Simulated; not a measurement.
# Na2Yb2Se4, PBE with spin-orbit coupling: a self-consistent calculation at fixed positions

Program: an electronic-structure code (development build), plane waves with its own PAW datasets. The cell matches entry 8100306 of the Crystallography Open Database, at 1.026 times its volume per atom.

## Input

Lengths are in Å, energies in eV and positions fractional. Keys for the starting density, mixing and convergence are left out.

```yaml
crystal:
  lattice:
    - [2.046136, 1.18134, 6.984543]
    - [-2.046136, 3.54401, 0.0]
    - [2.046136, 5.90668, -6.984543]
  atoms:
    - { symbol: Na, position: [0.0, 0.0, 0.0] }
    - { symbol: Na, position: [0.5, 0.0, 0.5] }
    - { symbol: Yb, position: [0.0, 0.5, 0.5], spin: 1, spin_axis: [0.21829, 0.63016, -0.74515] }
    - { symbol: Yb, position: [0.5, 0.5, 0.0], spin: -1, spin_axis: [0.21829, 0.63016, -0.74515] }
    - { symbol: Se, position: [0.48476, 0.24238, 0.75762] }
    - { symbol: Se, position: [0.98476, 0.24238, 0.25762] }
    - { symbol: Se, position: [0.01524, 0.75762, 0.74238] }
    - { symbol: Se, position: [0.51524, 0.75762, 0.24238] }
kpoints:
  mp_grid: { grid: [3, 5, 3], shift: [0.5, 0.0, 0.5] }
magnetization:
  noncollinear: true
  spin_orbit: true
scf:
  occupations: { method: fermi_dirac, width: 0.022 }
hamiltonian:
  pseudopotentials: { kind: paw_fr }
  xc: pbe
basis:
  ecutwfc: 420
```

## Result

- Free energy: -52483.7708 eV per cell, -6560.4714 eV per atom (its zero depends on the PAW datasets)
- Energy extrapolated to zero smearing: -52483.7618 eV per cell
- Valence electrons: 130
- k-points at the start of the run: 23
- Spin: spinor wavefunctions
- Total spin moment of the cell: about (0.0, 0.0, 0.0) μB

Electrons near each atom are the smooth valence density's integral over a sphere (radii in Å: Na 1.40, Yb 1.40, Se 1.40). The spheres may overlap, only waves up to 11 Å⁻¹ are summed, and the values aren't ionic charges. The spin moments are the program's own, under a smooth weight round each atom that overlaps its neighbours', so an atom can show some of a neighbour's spin and they needn't add up to the total.

| Atom | Electrons | Spin moment (x, y, z), μB |
|---|---|---|
| Na 1 | 8.24 | 0.00, 0.00, 0.00 |
| Na 2 | 8.24 | 0.00, 0.00, 0.00 |
| Yb 3 | 21.94 | 0.00, 0.00, -0.07 |
| Yb 4 | 21.94 | 0.00, 0.00, 0.07 |
| Se 5 | 15.08 | 0.00, 0.00, 0.00 |
| Se 6 | 15.08 | 0.00, 0.00, 0.00 |
| Se 7 | 15.08 | 0.00, 0.00, 0.00 |
| Se 8 | 15.08 | 0.00, 0.00, 0.00 |

Long-wave Fourier components of the smooth valence density, as its integral over the cell times exp(-iG·r), in electrons:

| h k l | d, Å | Re | Im |
|---|---|---|---|
| 1 0 -1 | 6.984 | -35.7 | 0.00 |
| 0 1 0 | 3.494 | -19.1 | 0.00 |
| 1 0 1 | 3.494 | -19.1 | 0.00 |
| 0 1 2 | 3.494 | -19.1 | 0.00 |
| 2 0 -2 | 3.492 | 3.58 | 0.00 |
| 1 -1 -1 | 3.357 | 1.95 | 0.00 |
| 0 0 2 | 3.357 | 1.96 | 0.00 |
| 1 1 1 | 3.357 | 1.95 | 0.00 |
| 1 1 -1 | 2.935 | 87.7 | 0.00 |
| 2 0 0 | 2.935 | 87.7 | 0.00 |
| 1 -1 -3 | 2.935 | 87.7 | 0.00 |
| 2 1 0 | 2.706 | -8.22 | 0.00 |
| 1 0 -3 | 2.706 | -8.23 | 0.00 |
| 2 -1 -2 | 2.706 | -8.23 | 0.00 |

This state isn't known to be the ground state.
